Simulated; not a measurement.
# Bi2CaAl2, PBE: a self-consistent calculation at fixed positions

Program: an electronic-structure code (development build), plane waves with its own PAW datasets. The cell is a known structure type with other elements put in, then strained and with its atoms displaced. It was generated, and needn't be a real material.

## Input

Lengths are in Å, energies in eV and positions fractional. Keys for the starting density, mixing and convergence are left out.

```yaml
crystal:
  lattice:
    - [-0.070077, 4.312326, -0.102496]
    - [4.475688, -0.070077, 0.009853]
    - [2.190445, 2.249704, -5.588969]
  atoms:
    - { symbol: Bi, position: [0.358965, 0.360987, 0.256023] }
    - { symbol: Bi, position: [0.570578, 0.571668, 0.802029] }
    - { symbol: Ca, position: [0.012689, 0.966793, 0.026953] }
    - { symbol: Al, position: [0.738972, 0.202074, 0.515979] }
    - { symbol: Al, position: [0.264919, 0.754528, 0.522651] }
kpoints:
  mp_grid: { grid: [5, 4, 3], shift: [0.5, 0.0, 0.0] }
magnetization:
  spin_polarized: false
scf:
  occupations: { method: fermi_dirac, width: 0.1326 }
  lower_state_search: "off"
hamiltonian:
  pseudopotentials: { kind: paw }
  xc: pbe
basis:
  ecutwfc: 420
```

## Result

- Free energy: -27680.9867 eV per cell, -5536.1973 eV per atom (its zero depends on the PAW datasets)
- Energy extrapolated to zero smearing: -27680.9079 eV per cell
- Valence electrons: 46
- k-points at the start of the run: 31
- Spin: not polarised

Electrons near each atom are the smooth valence density's integral over a sphere (radii in Å: Bi 1.40, Ca 1.40, Al 1.40). The spheres may overlap, only waves up to 11 Å⁻¹ are summed, and the values aren't ionic charges.

| Atom | Electrons |
|---|---|
| Bi 1 | 13.36 |
| Bi 2 | 13.32 |
| Ca 3 | 8.52 |
| Al 4 | 2.33 |
| Al 5 | 2.32 |

Long-wave Fourier components of the smooth valence density, as its integral over the cell times exp(-iG·r), in electrons:

| h k l | d, Å | Re | Im |
|---|---|---|---|
| 0 0 1 | 5.538 | 7.59 | -1.53 |
| 0 1 0 | 4.153 | -8.77 | -1.94 |
| 0 1 1 | 4.144 | -8.51 | -0.18 |
| 1 0 1 | 4.079 | -7.90 | -2.37 |
| 1 0 0 | 3.952 | -8.92 | -4.04 |
| 1 -1 0 | 3.153 | 21.0 | -1.31 |
| 1 1 1 | 3.055 | 20.2 | 3.75 |
| 1 0 2 | 2.870 | 13.4 | -3.40 |
| 0 1 -1 | 2.852 | 11.6 | 4.76 |
| 0 1 2 | 2.843 | 14.0 | -2.02 |
| 1 -1 1 | 2.784 | 7.47 | -2.88 |
| 0 0 2 | 2.769 | -7.48 | 3.10 |
| 1 0 -1 | 2.740 | 11.6 | 3.23 |
| 1 1 2 | 2.711 | 6.11 | -1.10 |

This state isn't known to be the ground state.
